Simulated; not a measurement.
# Sr2Ga2H2Si2, r2SCAN: a self-consistent calculation at fixed positions

Program: an electronic-structure code (development build), plane waves with its own PAW datasets. The cell is strained, with displaced atoms. It was generated, and needn't be a real material.

## Input

Lengths are in Å, energies in eV and positions fractional. Keys for the starting density, mixing and convergence are left out.

```yaml
crystal:
  lattice:
    - [6.400383, 3.760387, -0.001033]
    - [-2.119273, 3.735813, 0.032999]
    - [-0.020325, 0.033779, 5.132528]
  atoms:
    - { symbol: Sr, position: [0.988187, 0.008387, 0.005021] }
    - { symbol: Sr, position: [0.50283, 0.490729, 0.005743] }
    - { symbol: Ga, position: [0.337511, 0.996289, 0.535906] }
    - { symbol: Ga, position: [0.83677, 0.512884, 0.564127] }
    - { symbol: H, position: [0.335126, 0.995185, 0.886138] }
    - { symbol: H, position: [0.838768, 0.51524, 0.898468] }
    - { symbol: Si, position: [0.165568, 0.504479, 0.442338] }
    - { symbol: Si, position: [0.656443, 0.00787, 0.447375] }
kpoints:
  mp_grid: { grid: [3, 4, 4], shift: [0.0, 0.0, 0.5] }
magnetization:
  spin_polarized: false
scf:
  occupations: { method: fermi_dirac }
  lower_state_search: "off"
hamiltonian:
  pseudopotentials: { kind: paw }
  xc: r2scan
basis:
  ecutwfc: 500
```

## Result

- Free energy: -16004.4816 eV per cell, -2000.5602 eV per atom (its zero depends on the PAW datasets)
- Energy extrapolated to zero smearing: -16004.4808 eV per cell
- Valence electrons: 56
- k-points at the start of the run: 24
- Spin: not polarised

Electrons near each atom are the smooth valence density's integral over a sphere (radii in Å: Sr 1.40, Ga 1.40, H 0.66, Si 1.40). The spheres may overlap, only waves up to 11 Å⁻¹ are summed, and the values aren't ionic charges.

| Atom | Electrons |
|---|---|
| Sr 1 | 8.00 |
| Sr 2 | 8.00 |
| Ga 3 | 12.17 |
| Ga 4 | 12.14 |
| H 5 | 0.67 |
| H 6 | 0.69 |
| Si 7 | 3.25 |
| Si 8 | 3.27 |

Long-wave Fourier components of the smooth valence density, as the integral over the cell of the density times exp(-iG·r), in electrons:

| h k l | d, Å | Re | Im |
|---|---|---|---|
| 1 0 0 | 7.422 | -0.21 | 0.68 |
| 0 0 1 | 5.132 | -10.4 | 5.70 |
| 0 1 0 | 4.294 | 0.04 | 0.45 |
| 1 0 -1 | 4.222 | 2.00 | 0.19 |
| 1 0 1 | 4.220 | -1.05 | 2.01 |
| 1 1 0 | 3.742 | -2.32 | -14.7 |
| 2 0 0 | 3.711 | -0.31 | 16.7 |
| 1 -1 0 | 3.693 | -1.57 | -15.6 |
| 0 1 1 | 3.319 | -1.04 | -2.88 |
| 0 1 -1 | 3.269 | -0.15 | 0.10 |
| 1 1 1 | 3.042 | 25.4 | 8.51 |
| 1 -1 -1 | 3.017 | 12.0 | 15.5 |
| 2 0 -1 | 3.008 | 23.9 | -9.03 |
| 2 0 1 | 3.007 | 10.9 | -14.9 |

This state isn't known to be the ground state.
